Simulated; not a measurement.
# Ho2Si4Mn4, PBE +U: a self-consistent calculation at fixed positions

Program: an electronic-structure code (development build), plane waves with its own PAW datasets. The cell matches entry 1538701 of the Crystallography Open Database, at 1.030 times its volume per atom.

## Input

Lengths are in Å, energies in eV and positions fractional. Keys for the starting density, mixing and convergence are left out.

```yaml
crystal:
  lattice:
    - [0.0, 0.0, 10.52840746]
    - [3.9481528, 0.0, 0.0]
    - [0.0, 3.9481528, 0.0]
  atoms:
    - { symbol: Ho, position: [0.0, 0.0, 0.0], spin: 4.0 }
    - { symbol: Ho, position: [0.5, 0.5, 0.5], spin: 4.0 }
    - { symbol: Si, position: [0.372, 0.0, 0.0] }
    - { symbol: Si, position: [0.872, 0.5, 0.5] }
    - { symbol: Si, position: [0.128, 0.5, 0.5] }
    - { symbol: Si, position: [0.628, 0.0, 0.0] }
    - { symbol: Mn, position: [0.25, 0.0, 0.5], spin: 4.5 }
    - { symbol: Mn, position: [0.75, 0.5, 0.0], spin: 4.5 }
    - { symbol: Mn, position: [0.25, 0.5, 0.0], spin: 4.5 }
    - { symbol: Mn, position: [0.75, 0.0, 0.5], spin: 4.5 }
kpoints:
  mp_grid: { grid: [2, 5, 5], shift: [0.5, 0.5, 0.5] }
magnetization:
  spin_polarized: true
scf:
  occupations: { method: fermi_dirac }
hamiltonian:
  pseudopotentials: { kind: paw }
  xc: pbe
  hubbard:
    projectors: all-electron-ortho-atomic
    sites: [{ species: Mn, l: d, u_eff: 4.92 }]
basis:
  ecutwfc: 420
```

## Result

- Free energy: -40770.0453 eV per cell, -4077.0045 eV per atom (its zero depends on the PAW datasets)
- Energy extrapolated to zero smearing: -40769.9082 eV per cell
- Valence electrons: 118
- k-points at the start of the run: 25 (the crystal's symmetry wasn't imposed)
- Spin: collinear
- Total spin moment of the cell: about 22.6 μB

Electrons near each atom are the smooth valence density's integral over a sphere (radii in Å: Ho 1.40, Si 1.40, Mn 1.40). The spheres may overlap, only waves up to 11 Å⁻¹ are summed, and the values aren't ionic charges. The spin moments are the program's own, from other spheres that don't overlap.

| Atom | Electrons | Spin moment, μB |
|---|---|---|
| Ho 1 | 18.89 | 3.58 |
| Ho 2 | 18.89 | 3.58 |
| Si 3 | 3.80 | -0.14 |
| Si 4 | 3.80 | -0.14 |
| Si 5 | 3.80 | -0.14 |
| Si 6 | 3.80 | -0.14 |
| Mn 7 | 14.70 | 3.73 |
| Mn 8 | 14.70 | 3.73 |
| Mn 9 | 14.70 | 3.73 |
| Mn 10 | 14.70 | 3.73 |

Long-wave Fourier components of the smooth valence density, as its integral over the cell times exp(-iG·r), in electrons:

| h k l | d, Å | Re | Im |
|---|---|---|---|
| 2 0 0 | 5.264 | -17.3 | 0.00 |
| 1 0 1 | 3.697 | 25.7 | 0.00 |
| 1 0 -1 | 3.697 | 25.7 | 0.00 |
| 1 1 0 | 3.697 | 25.7 | 0.00 |
| 1 -1 0 | 3.697 | 25.7 | 0.00 |
| 0 1 1 | 2.792 | -10.4 | 0.00 |
| 0 1 -1 | 2.792 | -10.4 | 0.00 |
| 4 0 0 | 2.632 | 59.3 | 0.00 |
| 3 0 1 | 2.623 | 26.6 | 0.00 |
| 3 0 -1 | 2.623 | 26.6 | 0.00 |
| 3 1 0 | 2.623 | 26.6 | 0.00 |
| 3 -1 0 | 2.623 | 26.6 | 0.00 |
| 2 1 1 | 2.466 | 59.1 | 0.00 |
| 2 1 -1 | 2.466 | 59.1 | 0.00 |

A later search on this cell and these settings reached a lower state, so the state above isn't the ground state. An open f shell has many self-consistent states, and a run often ends in a higher one.
